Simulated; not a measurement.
# CaLuTl2, PBE: a self-consistent calculation at fixed positions

Program: an electronic-structure code (development build), plane waves with its own PAW datasets. The cell is a known structure type with other elements put in, then strained and with its atoms displaced. It was generated, and needn't be a real material.

## Input

Lengths are in Å, energies in eV and positions fractional. Keys for the starting density, mixing and convergence are left out.

```yaml
crystal:
  lattice:
    - [-0.148141, 3.634202, 3.598441]
    - [3.651921, -0.135939, 3.586239]
    - [3.650691, 3.620769, -0.134708]
  atoms:
    - { symbol: Ca, position: [0.526065, 0.4905, 0.499439] }
    - { symbol: Lu, position: [0.023744, 0.001386, 0.987109] }
    - { symbol: Tl, position: [0.260256, 0.249358, 0.229964] }
    - { symbol: Tl, position: [0.75668, 0.7389, 0.768619] }
kpoints:
  mp_grid: { grid: [4, 4, 4], shift: [0.0, 0.5, 0.0] }
magnetization:
  spin_polarized: false
scf:
  occupations: { method: fermi_dirac, width: 0.012 }
  lower_state_search: "off"
hamiltonian:
  pseudopotentials: { kind: paw }
  xc: pbe
basis:
  ecutwfc: 420
```

## Result

- Free energy: -39438.5637 eV per cell, -9859.6409 eV per atom (its zero depends on the PAW datasets)
- Energy extrapolated to zero smearing: -39438.5628 eV per cell
- Valence electrons: 61
- k-points at the start of the run: 32
- Spin: not polarised

Electrons near each atom are the smooth valence density's integral over a sphere (radii in Å: Ca 1.40, Lu 1.40, Tl 1.40). The spheres may overlap, only waves up to 11 Å⁻¹ are summed, and the values aren't ionic charges.

| Atom | Electrons |
|---|---|
| Ca 1 | 8.53 |
| Lu 2 | 22.82 |
| Tl 3 | 11.46 |
| Tl 4 | 11.46 |

Long-wave Fourier components of the smooth valence density, as its integral over the cell times exp(-iG·r), in electrons:

| h k l | d, Å | Re | Im |
|---|---|---|---|
| 1 0 0 | 4.328 | 12.8 | -1.83 |
| 0 1 0 | 4.310 | 12.5 | -0.64 |
| 0 0 1 | 4.310 | 15.3 | 1.64 |
| 1 1 1 | 4.104 | 11.5 | -0.81 |
| 0 1 1 | 3.721 | 8.74 | 1.10 |
| 1 0 1 | 3.692 | 8.72 | -1.53 |
| 1 1 0 | 3.656 | 8.46 | -3.40 |
| 1 -1 0 | 2.676 | 32.7 | -4.43 |
| 1 0 -1 | 2.663 | 32.2 | -5.14 |
| 0 1 -1 | 2.644 | 32.4 | -0.76 |
| 1 1 2 | 2.568 | 31.4 | -0.48 |
| 1 2 1 | 2.556 | 31.5 | -1.23 |
| 2 1 1 | 2.554 | 30.9 | -5.44 |
| 1 -1 -1 | 2.283 | 10.6 | -2.24 |

This state isn't known to be the ground state.
